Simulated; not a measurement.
# Pd6Nd2, r2SCAN: a self-consistent calculation at fixed positions

Program: an electronic-structure code (development build), plane waves with its own PAW datasets. The cell matches entry 1523564 of the Crystallography Open Database, at 1.007 times its volume per atom.

## Input

Lengths are in Å, energies in eV and positions fractional. Keys for the starting density, mixing and convergence are left out.

```yaml
crystal:
  lattice:
    - [4.12925517, 0.0, 4.12925517]
    - [0.0, 4.12925517, 0.0]
    - [4.12925517, 0.0, -4.12925517]
  atoms:
    - { symbol: Pd, position: [0.25, 0.5, 0.75], spin: 1.0 }
    - { symbol: Pd, position: [0.75, 0.5, 0.25], spin: 1.0 }
    - { symbol: Pd, position: [0.0, 0.0, 0.5], spin: 1.0 }
    - { symbol: Pd, position: [0.5, 0.0, 0.0], spin: 1.0 }
    - { symbol: Pd, position: [0.25, 0.5, 0.25], spin: 1.0 }
    - { symbol: Pd, position: [0.75, 0.5, 0.75], spin: 1.0 }
    - { symbol: Nd, position: [0.0, 0.0, 0.0], spin: 3.0 }
    - { symbol: Nd, position: [0.5, 0.0, 0.5], spin: 3.0 }
kpoints:
  mp_grid: { grid: [3, 4, 3], shift: [0.5, 0.0, 0.5] }
magnetization:
  spin_polarized: true
scf:
  occupations: { method: cold, width: 0.2078 }
hamiltonian:
  pseudopotentials: { kind: paw }
  xc: r2scan
basis:
  ecutwfc: 500
```

## Result

- Free energy: -56611.4496 eV per cell, -7076.4312 eV per atom (its zero depends on the PAW datasets)
- Energy extrapolated to zero smearing: -56611.4477 eV per cell
- Valence electrons: 136
- k-points at the start of the run: 19 (the crystal's symmetry wasn't imposed)
- Spin: collinear
- Total spin moment of the cell: about 6.3 μB

Electrons near each atom are the smooth valence density's integral over a sphere (radii in Å: Pd 1.40, Nd 1.40). The spheres may overlap, only waves up to 11 Å⁻¹ are summed, and the values aren't ionic charges. The spin moments are the program's own, from other spheres that don't overlap.

| Atom | Electrons | Spin moment, μB |
|---|---|---|
| Pd 1 | 17.37 | -0.01 |
| Pd 2 | 17.37 | -0.01 |
| Pd 3 | 17.38 | -0.02 |
| Pd 4 | 17.38 | -0.02 |
| Pd 5 | 17.37 | -0.01 |
| Pd 6 | 17.37 | -0.01 |
| Nd 7 | 11.68 | 3.04 |
| Nd 8 | 11.68 | 3.04 |

Long-wave Fourier components of the smooth valence density, as its integral over the cell times exp(-iG·r), in electrons:

| h k l | d, Å | Re | Im |
|---|---|---|---|
| 0 1 0 | 4.129 | -10.4 | 0.00 |
| 1 0 1 | 4.129 | -10.5 | 0.00 |
| 1 0 -1 | 4.129 | -10.5 | 0.00 |
| 0 0 2 | 2.920 | -10.3 | 0.00 |
| 1 1 1 | 2.920 | -10.2 | 0.00 |
| 1 1 -1 | 2.920 | -10.2 | 0.00 |
| 1 -1 1 | 2.920 | -10.2 | 0.00 |
| 1 -1 -1 | 2.920 | -10.2 | 0.00 |
| 2 0 0 | 2.920 | -10.3 | 0.00 |
| 0 1 2 | 2.384 | 65.3 | 0.00 |
| 0 1 -2 | 2.384 | 65.3 | 0.00 |
| 2 1 0 | 2.384 | 65.3 | 0.00 |
| 2 -1 0 | 2.384 | 65.3 | 0.00 |
| 0 2 0 | 2.065 | 53.4 | 0.00 |

This state isn't known to be the ground state. An open f shell has many self-consistent states, and a run often ends in a higher one.
